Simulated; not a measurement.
# K8Hf4, r2SCAN: a self-consistent calculation at fixed positions

Program: an electronic-structure code (development build), plane waves with its own PAW datasets. The cell is a slab in vacuum. It was generated, and needn't be a real material.

## Input

Lengths are in Å, energies in eV and positions fractional. Keys for the starting density, mixing and convergence are left out.

```yaml
crystal:
  lattice:
    - [6.54799, 0.0, 0.0]
    - [-0.057791, 7.241168, 0.0]
    - [0.0, 0.0, 26.90082698]
  atoms:
    - { symbol: K, position: [0.438274, 0.267584, 0.3905263] }
    - { symbol: K, position: [0.971539, 0.225492, 0.61621411] }
    - { symbol: K, position: [0.935777, 0.731718, 0.47040356] }
    - { symbol: K, position: [0.51106, 0.693957, 0.67907012] }
    - { symbol: Hf, position: [0.973412, 0.222147, 0.47337041] }
    - { symbol: Hf, position: [0.524568, 0.205502, 0.68402458] }
    - { symbol: Hf, position: [0.468736, 0.74354, 0.39156612] }
    - { symbol: Hf, position: [0.003217, 0.769864, 0.61581229] }
    - { symbol: K, position: [0.898683, 0.973639, 0.31597542] }
    - { symbol: K, position: [0.473441, 0.972221, 0.54187333] }
    - { symbol: K, position: [0.928363, 0.536917, 0.32360227] }
    - { symbol: K, position: [0.419013, 0.446885, 0.54129361] }
kpoints:
  mp_grid: { grid: [3, 3, 1], shift: [0.0, 0.5, 0.0] }
magnetization:
  spin_polarized: false
scf:
  occupations: { method: fermi_dirac }
  lower_state_search: "off"
hamiltonian:
  pseudopotentials: { kind: paw }
  xc: r2scan
efield:
  axis: 3
  dipole_correction: true
basis:
  ecutwfc: 500
```

## Result

- Free energy: -75249.8882 eV per cell, -6270.8240 eV per atom (its zero depends on the PAW datasets)
- Energy extrapolated to zero smearing: -75249.4366 eV per cell
- Valence electrons: 176
- k-points at the start of the run: 5
- Spin: not polarised

Electrons near each atom are the smooth valence density's integral over a sphere (radii in Å: K 1.40, Hf 1.40). The spheres may overlap, only waves up to 11 Å⁻¹ are summed, and the values aren't ionic charges.

| Atom | Electrons |
|---|---|
| K 1 | 7.84 |
| K 2 | 7.87 |
| K 3 | 7.85 |
| K 4 | 7.84 |
| Hf 5 | 23.57 |
| Hf 6 | 23.64 |
| Hf 7 | 23.60 |
| Hf 8 | 23.59 |
| K 9 | 7.82 |
| K 10 | 7.83 |
| K 11 | 7.83 |
| K 12 | 7.83 |

Long-wave Fourier components of the smooth valence density, as its integral over the cell times exp(-iG·r), in electrons:

| h k l | d, Å | Re | Im |
|---|---|---|---|
| 0 0 1 | 26.901 | -126 | 15.4 |
| 0 0 2 | 13.450 | 24.3 | -9.78 |
| 0 0 3 | 8.967 | 41.0 | -12.6 |
| 0 1 0 | 7.241 | 9.92 | 2.57 |
| 0 1 1 | 6.992 | 8.05 | 3.91 |
| 0 1 -1 | 6.992 | -20.8 | -9.85 |
| 0 0 4 | 6.725 | -34.2 | 28.0 |
| 1 0 0 | 6.548 | -0.93 | 7.24 |
| 0 1 2 | 6.376 | -8.92 | -9.82 |
| 0 1 -2 | 6.376 | 9.07 | 6.36 |
| 1 0 1 | 6.362 | -8.30 | -10.5 |
| 1 0 -1 | 6.362 | -9.11 | 6.80 |
| 1 0 2 | 5.887 | 25.8 | -16.6 |
| 1 0 -2 | 5.887 | 24.8 | 3.11 |

This state isn't known to be the ground state.
